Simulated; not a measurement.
# OBa, PBE: a self-consistent calculation at fixed positions

Program: an electronic-structure code (development build), plane waves with its own PAW datasets. The system is an isolated atom, molecule or cluster in a periodic box.

## Input

Lengths are in Å, energies in eV and positions fractional. Keys for the starting density, mixing and convergence are left out.

```yaml
crystal:
  lattice:
    - [9.734172, 0.0, 0.0]
    - [0.0, 9.026233, 0.0]
    - [0.0, 0.0, 12.002676]
  atoms:
    - { symbol: O, position: [0.123651, 0.749288, 0.450709] }
    - { symbol: Ba, position: [0.178424, 0.076902, 0.656584] }
kpoints:
  mp_grid: { grid: [1, 1, 1], shift: [0.0, 0.0, 0.0] }
magnetization:
  spin_polarized: false
scf:
  occupations: { method: fermi_dirac }
  lower_state_search: "off"
hamiltonian:
  pseudopotentials: { kind: paw }
  xc: pbe
basis:
  ecutwfc: 420
```

## Result

- Free energy: -6510.8016 eV per cell, -3255.4008 eV per atom (its zero depends on the PAW datasets)
- Energy extrapolated to zero smearing: -6510.6272 eV per cell
- Valence electrons: 16
- k-points at the start of the run: 1
- Spin: not polarised

Electrons near each atom are the smooth valence density's integral over a sphere (radii in Å: O 0.95, Ba 1.40). The spheres may overlap, only waves up to 11 Å⁻¹ are summed, and the values aren't ionic charges.

| Atom | Electrons |
|---|---|
| O 1 | 5.22 |
| Ba 2 | 7.21 |

Long-wave Fourier components of the smooth valence density, as its integral over the cell times exp(-iG·r), in electrons:

| h k l | d, Å | Re | Im |
|---|---|---|---|
| 0 0 1 | 12.003 | -10.9 | 5.24 |
| 1 0 0 | 9.734 | 8.11 | -11.9 |
| 0 1 0 | 9.026 | 7.16 | 2.58 |
| 1 0 1 | 7.560 | -1.58 | 9.36 |
| 1 0 -1 | 7.560 | -10.5 | 6.49 |
| 0 1 1 | 7.214 | 1.16 | 1.59 |
| 0 1 -1 | 7.214 | -8.47 | -9.55 |
| 1 1 0 | 6.619 | 4.01 | -2.90 |
| 1 -1 0 | 6.619 | 1.55 | -8.65 |
| 0 0 2 | 6.001 | 2.10 | -2.96 |
| 1 1 1 | 5.796 | 3.08 | -1.75 |
| 1 1 -1 | 5.796 | -10.8 | 1.17 |
| 1 -1 1 | 5.796 | 3.07 | 12.0 |
| 1 -1 -1 | 5.796 | -1.14 | 0.45 |

This state isn't known to be the ground state.
